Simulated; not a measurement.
# Sb2Au2Na4, a composed functional: a self-consistent calculation at fixed positions

Program: an electronic-structure code (development build), plane waves with its own PAW datasets. The cell matches entry 7209394 of the Crystallography Open Database, at 1.032 times its volume per atom.

## Input

Lengths are in Å, energies in eV and positions fractional. Keys for the starting density, mixing and convergence are left out.

```yaml
crystal:
  lattice:
    - [4.688394, 3.820846, 0.0]
    - [4.688394, -3.820846, 0.0]
    - [0.0, 0.0, -5.902556]
  atoms:
    - { symbol: Sb, position: [0.2076, 0.7924, 0.75] }
    - { symbol: Sb, position: [0.7924, 0.2076, 0.25] }
    - { symbol: Au, position: [0.5, 0.5, 0.0] }
    - { symbol: Au, position: [0.5, 0.5, 0.5] }
    - { symbol: Na, position: [0.6614, 0.9836, 0.75] }
    - { symbol: Na, position: [0.3386, 0.0164, 0.25] }
    - { symbol: Na, position: [0.9836, 0.6614, 0.25] }
    - { symbol: Na, position: [0.0164, 0.3386, 0.75] }
kpoints:
  mp_grid: { grid: [3, 3, 3], shift: [0.0, 0.0, 0.0] }
magnetization:
  spin_polarized: false
scf:
  occupations: { method: fermi_dirac, width: 0.0182 }
  lower_state_search: "off"
hamiltonian:
  pseudopotentials: { kind: paw }
  xc: { exchange: r2scan, correlation: pbe }
basis:
  ecutwfc: 500
```

## Result

- Free energy: -45279.5010 eV per cell, -5659.9376 eV per atom (its zero depends on the PAW datasets)
- Energy extrapolated to zero smearing: -45279.5010 eV per cell
- Valence electrons: 104
- k-points at the start of the run: 8
- Spin: not polarised

Electrons near each atom are the smooth valence density's integral over a sphere (radii in Å: Sb 1.40, Au 1.40, Na 1.40). The spheres may overlap, only waves up to 11 Å⁻¹ are summed, and the values aren't ionic charges.

| Atom | Electrons |
|---|---|
| Sb 1 | 13.21 |
| Sb 2 | 13.21 |
| Au 3 | 17.87 |
| Au 4 | 17.87 |
| Na 5 | 8.21 |
| Na 6 | 8.21 |
| Na 7 | 8.21 |
| Na 8 | 8.21 |

Long-wave Fourier components of the smooth valence density, as its integral over the cell times exp(-iG·r), in electrons:

| h k l | d, Å | Re | Im |
|---|---|---|---|
| 0 1 0 | 5.924 | -19.0 | 0.00 |
| 1 0 0 | 5.924 | -19.0 | 0.00 |
| 1 1 0 | 4.688 | 35.9 | 0.00 |
| 0 1 1 | 4.181 | -10.6 | 0.00 |
| 0 1 -1 | 4.181 | 10.6 | 0.00 |
| 1 0 1 | 4.181 | 10.6 | 0.00 |
| 1 0 -1 | 4.181 | -10.6 | 0.00 |
| 1 -1 0 | 3.821 | -3.11 | 0.00 |
| 1 -1 1 | 3.208 | -14.8 | 0.00 |
| 1 -1 -1 | 3.208 | 14.8 | 0.00 |
| 0 2 0 | 2.962 | 15.3 | 0.00 |
| 2 0 0 | 2.962 | 15.3 | 0.00 |
| 0 0 2 | 2.951 | -20.7 | 0.00 |
| 1 2 0 | 2.893 | -31.8 | 0.00 |

This state isn't known to be the ground state.
